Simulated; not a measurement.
# Rb2Au2Se2, a composed functional: a self-consistent calculation at fixed positions

Program: an electronic-structure code (development build), plane waves with its own PAW datasets. The cell is a known structure type with other elements put in, then strained and with its atoms displaced. It was generated, and needn't be a real material.

## Input

Lengths are in Å, energies in eV and positions fractional. Keys for the starting density, mixing and convergence are left out.

```yaml
crystal:
  lattice:
    - [3.343947, 4.18555, 0.053342]
    - [3.241348, -4.101654, -0.088988]
    - [0.035414, -0.115631, -6.7699]
  atoms:
    - { symbol: Rb, position: [0.355063, 0.648394, 0.79372] }
    - { symbol: Rb, position: [0.680776, 0.41272, 0.257411] }
    - { symbol: Au, position: [0.992672, 0.997837, 0.020608] }
    - { symbol: Au, position: [0.02405, 0.062884, 0.517326] }
    - { symbol: Se, position: [0.812283, 0.16927, 0.777279] }
    - { symbol: Se, position: [0.26384, 0.820861, 0.193674] }
kpoints:
  mp_grid: { grid: [4, 4, 3], shift: [0.5, 0.5, 0.5] }
magnetization:
  spin_polarized: false
scf:
  occupations: { method: fermi_dirac }
  lower_state_search: "off"
hamiltonian:
  pseudopotentials: { kind: paw }
  xc: { exchange: { b88: 0.17, slater: 0.83 }, correlation: lda }
basis:
  ecutwfc: 420
```

## Result

- Free energy: -43079.8022 eV per cell, -7179.9670 eV per atom (its zero depends on the PAW datasets)
- Energy extrapolated to zero smearing: -43079.8020 eV per cell
- Valence electrons: 88
- k-points at the start of the run: 24
- Spin: not polarised

Electrons near each atom are the smooth valence density's integral over a sphere (radii in Å: Rb 1.40, Au 1.40, Se 1.40). The spheres may overlap, only waves up to 11 Å⁻¹ are summed, and the values aren't ionic charges.

| Atom | Electrons |
|---|---|
| Rb 1 | 7.49 |
| Rb 2 | 7.46 |
| Au 3 | 18.34 |
| Au 4 | 17.87 |
| Se 5 | 15.63 |
| Se 6 | 15.31 |

Long-wave Fourier components of the smooth valence density, as the integral over the cell of the density times exp(-iG·r), in electrons:

| h k l | d, Å | Re | Im |
|---|---|---|---|
| 0 0 1 | 6.767 | 9.24 | 0.04 |
| 1 0 0 | 5.218 | 29.1 | -1.97 |
| 0 1 0 | 5.091 | 33.8 | -3.61 |
| 1 0 -1 | 4.158 | 13.7 | -5.68 |
| 1 -1 0 | 4.141 | 6.20 | 9.44 |
| 0 1 1 | 4.128 | 18.6 | 11.4 |
| 1 0 1 | 4.107 | -14.2 | 3.56 |
| 0 1 -1 | 4.011 | -11.8 | 7.05 |
| 1 -1 -1 | 3.587 | 18.1 | -3.30 |
| 1 -1 1 | 3.479 | -27.9 | 1.09 |
| 0 0 2 | 3.383 | -3.88 | -6.86 |
| 1 1 0 | 3.292 | 53.0 | -12.9 |
| 1 1 1 | 2.973 | -0.17 | 7.00 |
| 1 1 -1 | 2.947 | 15.2 | 3.05 |

This state isn't known to be the ground state.
